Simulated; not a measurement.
# Ga2H2I2, r2SCAN: a self-consistent calculation at fixed positions

Program: an electronic-structure code (development build), plane waves with its own PAW datasets. The cell is a known structure type with other elements put in, at an estimated volume, with no exact symmetry. It was generated, and needn't be a real material.

## Input

Lengths are in Å, energies in eV and positions fractional. Keys for the starting density, mixing and convergence are left out.

```yaml
crystal:
  lattice:
    - [4.30116886, 0.00098182, -0.00224786]
    - [0.00098182, 4.30333424, 0.0251488]
    - [-0.00366196, 0.04097822, 6.97823439]
  atoms:
    - { symbol: Ga, position: [0.027511, 0.494001, 0.183398] }
    - { symbol: Ga, position: [0.466414, 0.996532, 0.817292] }
    - { symbol: H, position: [0.030529, 0.984523, 0.964937] }
    - { symbol: H, position: [0.507593, 0.467308, 0.018526] }
    - { symbol: I, position: [0.941027, 0.554343, 0.67694] }
    - { symbol: I, position: [0.449636, 0.054428, 0.3394] }
kpoints:
  mp_grid: { grid: [4, 4, 3], shift: [0.0, 0.0, 0.0] }
magnetization:
  spin_polarized: false
scf:
  occupations: { method: fermi_dirac }
  lower_state_search: "off"
hamiltonian:
  pseudopotentials: { kind: paw }
  xc: r2scan
basis:
  ecutwfc: 500
```

## Result

- Free energy: -22665.7182 eV per cell, -3777.6197 eV per atom (its zero depends on the PAW datasets)
- Energy extrapolated to zero smearing: -22665.6563 eV per cell
- Valence electrons: 62
- k-points at the start of the run: 26
- Spin: not polarised

Electrons near each atom are the smooth valence density's integral over a sphere (radii in Å: Ga 1.40, H 0.66, I 1.40). The spheres may overlap, only waves up to 11 Å⁻¹ are summed, and the values aren't ionic charges.

| Atom | Electrons |
|---|---|
| Ga 1 | 11.55 |
| Ga 2 | 11.54 |
| H 3 | 0.53 |
| H 4 | 0.53 |
| I 5 | 15.05 |
| I 6 | 15.06 |

Long-wave Fourier components of the smooth valence density, as its integral over the cell times exp(-iG·r), in electrons:

| h k l | d, Å | Re | Im |
|---|---|---|---|
| 0 0 1 | 6.978 | -3.28 | 0.82 |
| 0 1 0 | 4.303 | -0.01 | -0.26 |
| 1 0 0 | 4.301 | -0.17 | -3.49 |
| 0 1 1 | 3.682 | -8.42 | -0.83 |
| 1 0 -1 | 3.663 | 7.60 | -3.46 |
| 1 0 1 | 3.660 | -5.47 | 0.22 |
| 0 1 -1 | 3.644 | 6.41 | 1.19 |
| 0 0 2 | 3.489 | -23.2 | 1.41 |
| 1 1 0 | 3.043 | -36.8 | -0.87 |
| 1 -1 0 | 3.041 | -32.2 | -13.2 |
| 1 -1 -1 | 2.797 | -2.36 | 5.60 |
| 1 1 1 | 2.797 | 6.87 | -0.56 |
| 1 1 -1 | 2.781 | 0.12 | -0.08 |
| 1 -1 1 | 2.779 | 5.19 | 5.46 |

This state isn't known to be the ground state.
